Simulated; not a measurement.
# Mn2S4Sb2Br2, PBEsol +U: a self-consistent calculation at fixed positions

Program: an electronic-structure code (development build), plane waves with its own PAW datasets. The cell is a crystal's, with a point defect. It was generated, and needn't be a real material.

## Input

Lengths are in Å, energies in eV and positions fractional. Keys for the starting density, mixing and convergence are left out.

```yaml
crystal:
  lattice:
    - [-0.03957, 3.775733, -0.012274]
    - [6.141303, -1.952957, 0.107341]
    - [0.008542, 0.028828, -9.734627]
  atoms:
    - { symbol: Mn, position: [0.002142, 0.998833, 0.49443] }
    - { symbol: S, position: [0.296911, 0.59096, 0.809152] }
    - { symbol: Sb, position: [0.703518, 0.416173, 0.187026] }
    - { symbol: S, position: [0.918076, 0.851949, 0.756687] }
    - { symbol: Sb, position: [0.076894, 0.152025, 0.241264] }
    - { symbol: Br, position: [0.364741, 0.73666, 0.42836] }
    - { symbol: Br, position: [0.64344, 0.262201, 0.577041] }
    - { symbol: S, position: [0.336449, 0.71152, 0.051129] }
    - { symbol: S, position: [0.644721, 0.277874, 0.955423] }
    - { symbol: Mn, position: [0.001304, 0.995062, 0.999686] }
kpoints:
  mp_grid: { grid: [5, 3, 2], shift: [0.0, 0.0, 0.5] }
magnetization:
  spin_polarized: false
scf:
  occupations: { method: fermi_dirac }
  lower_state_search: "off"
hamiltonian:
  pseudopotentials: { kind: paw }
  xc: pbesol
  hubbard:
    projectors: all-electron-ortho-atomic
    sites: [{ species: Mn, l: d, u: 6.65, j: 0.61 }]
total_charge: -1
basis:
  ecutwfc: 420
```

## Result

- Free energy: -29546.5911 eV per cell, -2954.6591 eV per atom (its zero depends on the PAW datasets)
- Energy extrapolated to zero smearing: -29546.5155 eV per cell
- Valence electrons: 99
- k-points at the start of the run: 15
- Spin: not polarised

Electrons near each atom are the smooth valence density's integral over a sphere (radii in Å: Mn 1.40, S 1.32, Sb 1.40, Br 1.40). The spheres may overlap, only waves up to 11 Å⁻¹ are summed, and the values aren't ionic charges.

| Atom | Electrons |
|---|---|
| Mn 1 | 14.35 |
| S 2 | 4.92 |
| Sb 3 | 13.37 |
| S 4 | 5.07 |
| Sb 5 | 13.50 |
| Br 6 | 6.12 |
| Br 7 | 6.10 |
| S 8 | 5.16 |
| S 9 | 5.29 |
| Mn 10 | 14.40 |

Eigenvalues of the Hubbard occupation matrices (for one spin):

- Mn 1 3d: 0.10 0.11 0.87 0.93 0.98
- Mn 10 3d: 0.09 0.14 0.89 0.91 0.96

Long-wave Fourier components of the smooth valence density, as its integral over the cell times exp(-iG·r), in electrons:

| h k l | d, Å | Re | Im |
|---|---|---|---|
| 0 0 1 | 9.733 | 7.47 | -16.9 |
| 0 1 0 | 6.121 | 19.4 | -10.1 |
| 0 1 -1 | 5.218 | 8.19 | -3.29 |
| 0 1 1 | 5.145 | -19.9 | -0.29 |
| 0 0 2 | 4.867 | 11.4 | -6.01 |
| 0 1 -2 | 3.838 | 31.2 | 3.49 |
| 0 1 2 | 3.781 | 13.6 | 13.5 |
| 1 -1 0 | 3.629 | 22.0 | -4.11 |
| 1 0 0 | 3.586 | 22.5 | 3.14 |
| 1 -1 1 | 3.412 | -2.26 | -8.00 |
| 1 -1 -1 | 3.389 | 2.01 | 2.05 |
| 1 0 1 | 3.366 | 1.12 | -2.43 |
| 1 0 -1 | 3.364 | -1.33 | 6.85 |
| 0 0 3 | 3.244 | -10.5 | 7.47 |

This state isn't known to be the ground state.
